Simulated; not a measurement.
# Co2O2, PBE: a self-consistent calculation at fixed positions

Program: an electronic-structure code (development build), plane waves with its own PAW datasets. The cell is a known structure type with other elements put in, at an estimated volume. It was generated, and needn't be a real material.

## Input

Lengths are in Å, energies in eV and positions fractional. Keys for the starting density, mixing and convergence are left out.

```yaml
crystal:
  lattice:
    - [4.41121582, 2.20560791, 2.20560791]
    - [2.20560791, 4.41121582, 2.20560791]
    - [2.20560791, 2.20560791, 4.41121582]
  atoms:
    - { symbol: Co, position: [0.0, 0.0, 0.0], spin: 3.0 }
    - { symbol: Co, position: [0.5, 0.5, 0.5], spin: 3.0 }
    - { symbol: O, position: [0.25, 0.25, 0.25] }
    - { symbol: O, position: [0.75, 0.75, 0.75] }
kpoints:
  mp_grid: { grid: [7, 7, 7], shift: [0.5, 0.5, 0.5] }
magnetization:
  spin_polarized: true
scf:
  occupations: { method: fermi_dirac }
hamiltonian:
  pseudopotentials: { kind: paw }
  xc: pbe
basis:
  ecutwfc: 420
```

## Result

- Free energy: -11384.2820 eV per cell, -2846.0705 eV per atom (its zero depends on the PAW datasets)
- Energy extrapolated to zero smearing: -11384.1787 eV per cell
- Valence electrons: 46
- k-points at the start of the run: 172 (the crystal's symmetry wasn't imposed)
- Spin: collinear
- Total spin moment of the cell: about 0.0 μB

Electrons near each atom are the smooth valence density's integral over a sphere (radii in Å: Co 1.39, O 0.95). The spheres may overlap, only waves up to 11 Å⁻¹ are summed, and the values aren't ionic charges. The spin moments are the program's own, from other spheres that don't overlap.

| Atom | Electrons | Spin moment, μB |
|---|---|---|
| Co 1 | 16.36 | 2.43 |
| Co 2 | 16.36 | -2.43 |
| O 3 | 5.60 | 0.00 |
| O 4 | 5.60 | 0.00 |

Long-wave Fourier components of the smooth valence density, as its integral over the cell times exp(-iG·r), in electrons:

| h k l | d, Å | Re | Im |
|---|---|---|---|
| 0 1 1 | 2.547 | 15.0 | 0.00 |
| 1 0 1 | 2.547 | 15.0 | 0.00 |
| 1 1 0 | 2.547 | 15.0 | 0.00 |
| 2 2 2 | 2.547 | 15.0 | 0.00 |
| 2 1 1 | 2.206 | 27.5 | 0.00 |
| 1 1 2 | 2.206 | 27.5 | 0.00 |
| 1 2 1 | 2.206 | 27.5 | 0.00 |
| 0 1 -1 | 1.560 | 18.8 | 0.00 |
| 1 0 -1 | 1.560 | 18.8 | 0.00 |
| 1 -1 0 | 1.560 | 18.8 | 0.00 |
| 2 3 3 | 1.560 | 18.9 | 0.00 |
| 3 2 3 | 1.560 | 18.9 | 0.00 |
| 3 3 2 | 1.560 | 18.9 | 0.00 |
| 2 3 1 | 1.330 | 9.54 | 0.00 |

This state isn't known to be the ground state.
